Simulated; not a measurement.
# P4Cd2Si2, a composed functional: a self-consistent calculation at fixed positions

Program: an electronic-structure code (development build), plane waves with its own PAW datasets. The cell is a known structure type with other elements put in, at an estimated volume, with no exact symmetry. It was generated, and needn't be a real material.

## Input

Lengths are in Å, energies in eV and positions fractional. Keys for the starting density, mixing and convergence are left out.

```yaml
crystal:
  lattice:
    - [0.00573203, 5.88373315, 0.01682366]
    - [5.84263642, 0.00573203, -0.01565782]
    - [2.93799968, 2.92988943, -5.17638446]
  atoms:
    - { symbol: P, position: [0.356549, 0.345231, 0.755006] }
    - { symbol: P, position: [0.592523, 0.139261, 0.243978] }
    - { symbol: P, position: [0.892395, 0.812487, 0.75791] }
    - { symbol: P, position: [0.153334, 0.64223, 0.24568] }
    - { symbol: Cd, position: [0.509598, 0.49279, 0.022611] }
    - { symbol: Cd, position: [0.230965, 0.723818, 0.501281] }
    - { symbol: Si, position: [0.993534, 0.028685, 0.961629] }
    - { symbol: Si, position: [0.751238, 0.216133, 0.531555] }
kpoints:
  mp_grid: { grid: [4, 4, 4], shift: [0.5, 0.5, 0.0] }
magnetization:
  spin_polarized: false
scf:
  occupations: { method: methfessel_paxton, width: 0.0273 }
  lower_state_search: "off"
hamiltonian:
  pseudopotentials: { kind: paw }
  xc: { exchange: { pbe: 0.55, rpw86: 0.45 }, correlation: lda }
basis:
  ecutwfc: 420
```

## Result

- Free energy: -21075.8999 eV per cell, -2634.4875 eV per atom (its zero depends on the PAW datasets)
- Energy extrapolated to zero smearing: -21075.8999 eV per cell
- Valence electrons: 68
- k-points at the start of the run: 32
- Spin: not polarised

Electrons near each atom are the smooth valence density's integral over a sphere (radii in Å: P 1.39, Cd 1.40, Si 1.40). The spheres may overlap, only waves up to 11 Å⁻¹ are summed, and the values aren't ionic charges.

| Atom | Electrons |
|---|---|
| P 1 | 4.65 |
| P 2 | 4.75 |
| P 3 | 4.86 |
| P 4 | 4.74 |
| Cd 5 | 19.31 |
| Cd 6 | 19.37 |
| Si 7 | 3.19 |
| Si 8 | 2.98 |

Long-wave Fourier components of the smooth valence density, as its integral over the cell times exp(-iG·r), in electrons:

| h k l | d, Å | Re | Im |
|---|---|---|---|
| 0 0 1 | 5.177 | 0.33 | -1.30 |
| 1 0 0 | 5.128 | -12.9 | -15.0 |
| 1 0 1 | 5.103 | -17.1 | 20.2 |
| 0 1 1 | 5.100 | -12.2 | -13.3 |
| 0 1 0 | 5.077 | -17.5 | 13.6 |
| 1 1 1 | 4.150 | 0.46 | -8.45 |
| 1 -1 0 | 4.142 | -0.28 | -2.40 |
| 1 -1 -1 | 3.247 | 30.2 | -8.44 |
| 1 1 0 | 3.238 | 29.3 | 12.1 |
| 1 1 2 | 3.238 | 30.4 | -8.61 |
| 1 -1 1 | 3.222 | 30.8 | 3.91 |
| 1 0 -1 | 2.984 | -13.8 | 10.3 |
| 0 1 2 | 2.978 | -14.1 | 15.5 |
| 1 0 2 | 2.970 | -9.82 | -6.50 |

This state isn't known to be the ground state.
